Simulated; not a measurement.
# RbCoO3, B3LYP5: a self-consistent calculation at fixed positions

Program: an electronic-structure code (development build), plane waves with its own PAW datasets. The cell is a known structure type with other elements put in, at an estimated volume. It was generated, and needn't be a real material.

## Input

Lengths are in Å, energies in eV and positions fractional. Keys for the starting density, mixing and convergence are left out.

```yaml
crystal:
  lattice:
    - [3.937409, 0.0, 0.0]
    - [0.0, 3.937409, 0.0]
    - [0.0, 0.0, 4.238416]
  atoms:
    - { symbol: Rb, position: [0.0, 0.0, 0.0] }
    - { symbol: Co, position: [0.5, 0.5, 0.5251], spin: 3.0 }
    - { symbol: O, position: [0.5, 0.5, 0.9509] }
    - { symbol: O, position: [0.5, 0.0, 0.4742] }
    - { symbol: O, position: [0.0, 0.5, 0.4742] }
kpoints:
  mp_grid: { grid: [5, 5, 4], shift: [0, 0, 0] }
magnetization:
  spin_polarized: true
scf:
  occupations: { method: fermi_dirac }
hamiltonian:
  pseudopotentials: { kind: paw }
  xc: b3lyp5
basis:
  ecutwfc: 420
```

## Result

- Free energy: -10105.5555 eV per cell, -2021.1111 eV per atom (its zero depends on the PAW datasets)
- Energy extrapolated to zero smearing: -10105.5522 eV per cell
- Valence electrons: 44
- k-points at the start of the run: 18
- Spin: collinear
- Total spin moment of the cell: about 6.0 μB

Electrons near each atom are the smooth valence density's integral over a sphere (radii in Å: Rb 1.40, Co 1.39, O 0.95). The spheres may overlap, only waves up to 11 Å⁻¹ are summed, and the values aren't ionic charges. The spin moments are the program's own, from other spheres that don't overlap.

| Atom | Electrons | Spin moment, μB |
|---|---|---|
| Rb 1 | 7.56 | 0.03 |
| Co 2 | 17.05 | 2.95 |
| O 3 | 5.57 | 0.74 |
| O 4 | 5.52 | 0.88 |
| O 5 | 5.52 | 0.88 |

Long-wave Fourier components of the smooth valence density, as its integral over the cell times exp(-iG·r), in electrons:

| h k l | d, Å | Re | Im |
|---|---|---|---|
| 0 0 1 | 4.238 | -13.2 | 2.18 |
| 0 1 0 | 3.937 | -13.4 | 0.00 |
| 1 0 0 | 3.937 | -13.4 | 0.00 |
| 0 1 1 | 2.885 | 11.8 | -3.26 |
| 0 1 -1 | 2.885 | 11.8 | 3.26 |
| 1 0 1 | 2.885 | 11.8 | -3.26 |
| 1 0 -1 | 2.885 | 11.8 | 3.26 |
| 1 1 0 | 2.784 | 11.3 | 0.00 |
| 1 -1 0 | 2.784 | 11.3 | 0.00 |
| 1 1 1 | 2.327 | 2.76 | 3.98 |
| 1 1 -1 | 2.327 | 2.76 | -3.98 |
| 1 -1 1 | 2.327 | 2.76 | 3.98 |
| 1 -1 -1 | 2.327 | 2.76 | -3.98 |
| 0 0 2 | 2.119 | 20.1 | 0.73 |

This state isn't known to be the ground state. A hybrid can settle in a wrong state on a partly filled d or f shell, so these values are doubtful.
